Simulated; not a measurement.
# NbO6Ba2Tb, PBE: a self-consistent calculation at fixed positions

Program: an electronic-structure code (development build), plane waves with its own PAW datasets. The cell is strained, with displaced atoms. It was generated, and needn't be a real material.

## Input

Lengths are in Å, energies in eV and positions fractional. Keys for the starting density, mixing and convergence are left out.

```yaml
crystal:
  lattice:
    - [-0.048572, 5.917365, -0.100457]
    - [6.041838, -0.048572, -0.118099]
    - [3.080326, 3.005587, -4.257971]
  atoms:
    - { symbol: Nb, position: [0.489541, 0.50087, 0.001632] }
    - { symbol: O, position: [0.312027, 0.239305, 0.996548] }
    - { symbol: O, position: [0.205205, 0.654715, 0.044706] }
    - { symbol: O, position: [0.725417, 0.766522, 0.957051] }
    - { symbol: O, position: [0.785974, 0.332223, 0.952102] }
    - { symbol: Ba, position: [0.767943, 0.281524, 0.459677] }
    - { symbol: Ba, position: [0.239563, 0.741878, 0.515063] }
    - { symbol: O, position: [0.285966, 0.32637, 0.427075] }
    - { symbol: O, position: [0.73513, 0.692334, 0.576921] }
    - { symbol: Tb, position: [0.007552, 0.012161, 0.9808] }
kpoints:
  mp_grid: { grid: [4, 4, 4], shift: [0.5, 0.5, 0.0] }
magnetization:
  spin_polarized: false
scf:
  occupations: { method: fermi_dirac }
  lower_state_search: "off"
hamiltonian:
  pseudopotentials: { kind: paw }
  xc: pbe
basis:
  ecutwfc: 420
```

## Result

- Free energy: -29806.5816 eV per cell, -2980.6582 eV per atom (its zero depends on the PAW datasets)
- Energy extrapolated to zero smearing: -29806.1429 eV per cell
- Valence electrons: 88
- k-points at the start of the run: 32
- Spin: not polarised

Electrons near each atom are the smooth valence density's integral over a sphere (radii in Å: Nb 1.40, O 0.95, Ba 1.40, Tb 1.40). The spheres may overlap, only waves up to 11 Å⁻¹ are summed, and the values aren't ionic charges.

| Atom | Electrons |
|---|---|
| Nb 1 | 13.24 |
| O 2 | 5.75 |
| O 3 | 5.79 |
| O 4 | 5.74 |
| O 5 | 5.72 |
| Ba 6 | 7.45 |
| Ba 7 | 7.42 |
| O 8 | 5.84 |
| O 9 | 5.82 |
| Tb 10 | 16.92 |

Long-wave Fourier components of the smooth valence density, as its integral over the cell times exp(-iG·r), in electrons:

| h k l | d, Å | Re | Im |
|---|---|---|---|
| 0 1 1 | 4.976 | 1.01 | 0.64 |
| 1 0 1 | 4.895 | -1.47 | 0.78 |
| 0 1 0 | 4.790 | -5.44 | -1.00 |
| 1 0 0 | 4.737 | 4.75 | -0.76 |
| 1 -1 0 | 4.262 | 22.1 | -0.43 |
| 1 1 1 | 4.189 | 21.5 | -0.24 |
| 0 0 1 | 4.144 | 23.3 | 2.52 |
| 1 1 2 | 3.026 | 17.4 | 2.85 |
| 0 2 1 | 3.019 | 18.5 | -3.69 |
| 1 -1 -1 | 2.976 | 15.4 | -2.69 |
| 1 -1 1 | 2.966 | 18.2 | 3.52 |
| 2 0 1 | 2.957 | 17.7 | 0.09 |
| 1 1 0 | 2.872 | 13.8 | 0.95 |
| 1 -2 -1 | 2.589 | 13.4 | -1.43 |

This state isn't known to be the ground state.
